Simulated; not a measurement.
# Ca4N2, BLYP: a self-consistent calculation at fixed positions

Program: an electronic-structure code (development build), plane waves with its own PAW datasets. The cell is strained, with displaced atoms. It was generated, and needn't be a real material.

## Input

Lengths are in Å, energies in eV and positions fractional. Keys for the starting density, mixing and convergence are left out.

```yaml
crystal:
  lattice:
    - [5.514516, 3.13326, 0.015657]
    - [-1.86982, 3.188075, 0.002739]
    - [1.849433, 1.056433, 6.280542]
  atoms:
    - { symbol: Ca, position: [0.207895, 0.458155, 0.78023] }
    - { symbol: Ca, position: [0.679129, 0.00126, 0.802986] }
    - { symbol: Ca, position: [0.278206, 0.064911, 0.225117] }
    - { symbol: Ca, position: [0.732041, 0.51473, 0.179204] }
    - { symbol: "N", position: [0.029184, 0.976976, 0.999999] }
    - { symbol: "N", position: [0.529929, 0.500743, 0.011466] }
kpoints:
  mp_grid: { grid: [3, 5, 3], shift: [0.0, 0.0, 0.0] }
magnetization:
  spin_polarized: false
scf:
  occupations: { method: cold, width: 0.0908 }
  lower_state_search: "off"
hamiltonian:
  pseudopotentials: { kind: paw }
  xc: blyp
basis:
  ecutwfc: 420
```

## Result

- Free energy: -8065.1031 eV per cell, -1344.1839 eV per atom (its zero depends on the PAW datasets)
- Energy extrapolated to zero smearing: -8065.1019 eV per cell
- Valence electrons: 50
- k-points at the start of the run: 23
- Spin: not polarised

Electrons near each atom are the smooth valence density's integral over a sphere (radii in Å: Ca 1.40, N 1.02). The spheres may overlap, only waves up to 11 Å⁻¹ are summed, and the values aren't ionic charges.

| Atom | Electrons |
|---|---|
| Ca 1 | 8.55 |
| Ca 2 | 8.60 |
| Ca 3 | 8.52 |
| Ca 4 | 8.91 |
| N 5 | 4.66 |
| N 6 | 4.89 |

Long-wave Fourier components of the smooth valence density, as the integral over the cell of the density times exp(-iG·r), in electrons:

| h k l | d, Å | Re | Im |
|---|---|---|---|
| 0 0 1 | 6.275 | 19.0 | -0.07 |
| 1 0 0 | 6.001 | -3.78 | -0.41 |
| 1 0 1 | 5.272 | -0.93 | 4.42 |
| 1 0 -1 | 3.770 | -1.32 | 1.51 |
| 0 1 0 | 3.696 | -0.42 | -3.11 |
| 1 0 2 | 3.245 | 3.65 | 3.31 |
| 0 1 1 | 3.187 | -1.23 | 0.39 |
| 0 1 -1 | 3.182 | -0.70 | -0.18 |
| 1 -1 0 | 3.166 | 7.30 | -2.32 |
| 0 0 2 | 3.138 | -11.7 | -1.11 |
| 2 0 1 | 3.129 | 9.49 | -3.18 |
| 1 1 0 | 3.128 | -1.05 | -1.28 |
| 1 -1 1 | 3.041 | -14.2 | -7.33 |
| 1 1 1 | 3.011 | -14.2 | -3.74 |

This state isn't known to be the ground state.
